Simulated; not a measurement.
# NGeCa3, r2SCAN: a self-consistent calculation at fixed positions

Program: an electronic-structure code (development build), plane waves with its own PAW datasets. The cell matches entry 1527231 of the Crystallography Open Database, at 1.001 times its volume per atom.

## Input

Lengths are in Å, energies in eV and positions fractional. Keys for the starting density, mixing and convergence are left out.

```yaml
crystal:
  lattice:
    - [4.759124, 0.0, 0.0]
    - [0.0, 4.759124, 0.0]
    - [0.0, 0.0, 4.759124]
  atoms:
    - { symbol: "N", position: [0.5, 0.5, 0.5] }
    - { symbol: Ge, position: [0.0, 0.0, 0.0] }
    - { symbol: Ca, position: [0.0, 0.5, 0.5] }
    - { symbol: Ca, position: [0.5, 0.0, 0.5] }
    - { symbol: Ca, position: [0.5, 0.5, 0.0] }
kpoints:
  mp_grid: { grid: [4, 4, 4], shift: [0.0, 0.0, 0.0] }
magnetization:
  spin_polarized: false
scf:
  occupations: { method: gaussian, width: 0.0513 }
  lower_state_search: "off"
hamiltonian:
  pseudopotentials: { kind: paw }
  xc: r2scan
basis:
  ecutwfc: 500
```

## Result

- Free energy: -10157.1151 eV per cell, -2031.4230 eV per atom (its zero depends on the PAW datasets)
- Energy extrapolated to zero smearing: -10157.1134 eV per cell
- Valence electrons: 49
- k-points at the start of the run: 10
- Spin: not polarised

Electrons near each atom are the smooth valence density's integral over a sphere (radii in Å: N 1.02, Ge 1.40, Ca 1.40). The spheres may overlap, only waves up to 11 Å⁻¹ are summed, and the values aren't ionic charges.

| Atom | Electrons |
|---|---|
| N 1 | 4.86 |
| Ge 2 | 12.84 |
| Ca 3 | 8.55 |
| Ca 4 | 8.55 |
| Ca 5 | 8.55 |

Long-wave Fourier components of the smooth valence density, as its integral over the cell times exp(-iG·r), in electrons:

| h k l | d, Å | Re | Im |
|---|---|---|---|
| 0 0 1 | 4.759 | -0.20 | 0.00 |
| 0 1 0 | 4.759 | -0.20 | 0.00 |
| 1 0 0 | 4.759 | -0.20 | 0.00 |
| 0 1 1 | 3.365 | 8.18 | 0.00 |
| 0 1 -1 | 3.365 | 8.18 | 0.00 |
| 1 0 1 | 3.365 | 8.18 | 0.00 |
| 1 0 -1 | 3.365 | 8.18 | 0.00 |
| 1 1 0 | 3.365 | 8.18 | 0.00 |
| 1 -1 0 | 3.365 | 8.18 | 0.00 |
| 1 1 1 | 2.748 | 21.4 | 0.00 |
| 1 1 -1 | 2.748 | 21.4 | 0.00 |
| 1 -1 1 | 2.748 | 21.4 | 0.00 |
| 1 -1 -1 | 2.748 | 21.4 | 0.00 |
| 0 0 2 | 2.380 | 24.6 | 0.00 |

This state isn't known to be the ground state.
